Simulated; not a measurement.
# Ca2Zn2In2, LDA: a self-consistent calculation at fixed positions

Program: an electronic-structure code (development build), plane waves with its own PAW datasets. The cell is a known structure type with other elements put in, then strained and with its atoms displaced. It was generated, and needn't be a real material.

## Input

Lengths are in Å, energies in eV and positions fractional. Keys for the starting density, mixing and convergence are left out.

```yaml
crystal:
  lattice:
    - [4.573792, 0.097251, 0.043535]
    - [-2.202674, 4.168335, 0.003263]
    - [0.07134, 0.047361, 7.872046]
  atoms:
    - { symbol: Ca, position: [0.981526, 0.972507, 0.245561] }
    - { symbol: Ca, position: [0.969436, 0.989754, 0.761772] }
    - { symbol: Zn, position: [0.304868, 0.679105, 0.068325] }
    - { symbol: Zn, position: [0.682337, 0.334983, 0.540775] }
    - { symbol: In, position: [0.330471, 0.648619, 0.470077] }
    - { symbol: In, position: [0.673366, 0.301948, 0.956878] }
kpoints:
  mp_grid: { grid: [5, 4, 3], shift: [0.0, 0.0, 0.0] }
magnetization:
  spin_polarized: false
scf:
  occupations: { method: fermi_dirac }
  lower_state_search: "off"
hamiltonian:
  pseudopotentials: { kind: paw }
  xc: lda
basis:
  ecutwfc: 420
```

## Result

- Free energy: -20953.7469 eV per cell, -3492.2911 eV per atom (its zero depends on the PAW datasets)
- Energy extrapolated to zero smearing: -20953.6742 eV per cell
- Valence electrons: 70
- k-points at the start of the run: 31
- Spin: not polarised

Electrons near each atom are the smooth valence density's integral over a sphere (radii in Å: Ca 1.40, Zn 1.40, In 1.40). The spheres may overlap, only waves up to 11 Å⁻¹ are summed, and the values aren't ionic charges.

| Atom | Electrons |
|---|---|
| Ca 1 | 8.44 |
| Ca 2 | 8.45 |
| Zn 3 | 11.18 |
| Zn 4 | 11.18 |
| In 5 | 11.55 |
| In 6 | 11.54 |

Long-wave Fourier components of the smooth valence density, as its integral over the cell times exp(-iG·r), in electrons:

| h k l | d, Å | Re | Im |
|---|---|---|---|
| 0 0 1 | 7.871 | 0.03 | -0.91 |
| 0 1 0 | 4.214 | -4.09 | 0.70 |
| 1 0 0 | 4.089 | -2.59 | 1.96 |
| 1 -1 0 | 3.950 | -9.10 | 1.19 |
| 0 0 2 | 3.935 | 17.7 | -3.19 |
| 0 1 1 | 3.733 | 14.0 | 1.12 |
| 0 1 -1 | 3.698 | -5.85 | -0.37 |
| 1 0 1 | 3.661 | -8.08 | -0.99 |
| 1 0 -1 | 3.596 | 11.5 | -0.96 |
| 1 -1 1 | 3.545 | 4.24 | -0.12 |
| 1 -1 -1 | 3.516 | -8.94 | -0.82 |
| 0 1 2 | 2.893 | -19.1 | -0.62 |
| 1 0 2 | 2.867 | -24.7 | 0.66 |
| 0 1 -2 | 2.860 | -26.0 | -5.46 |

This state isn't known to be the ground state.
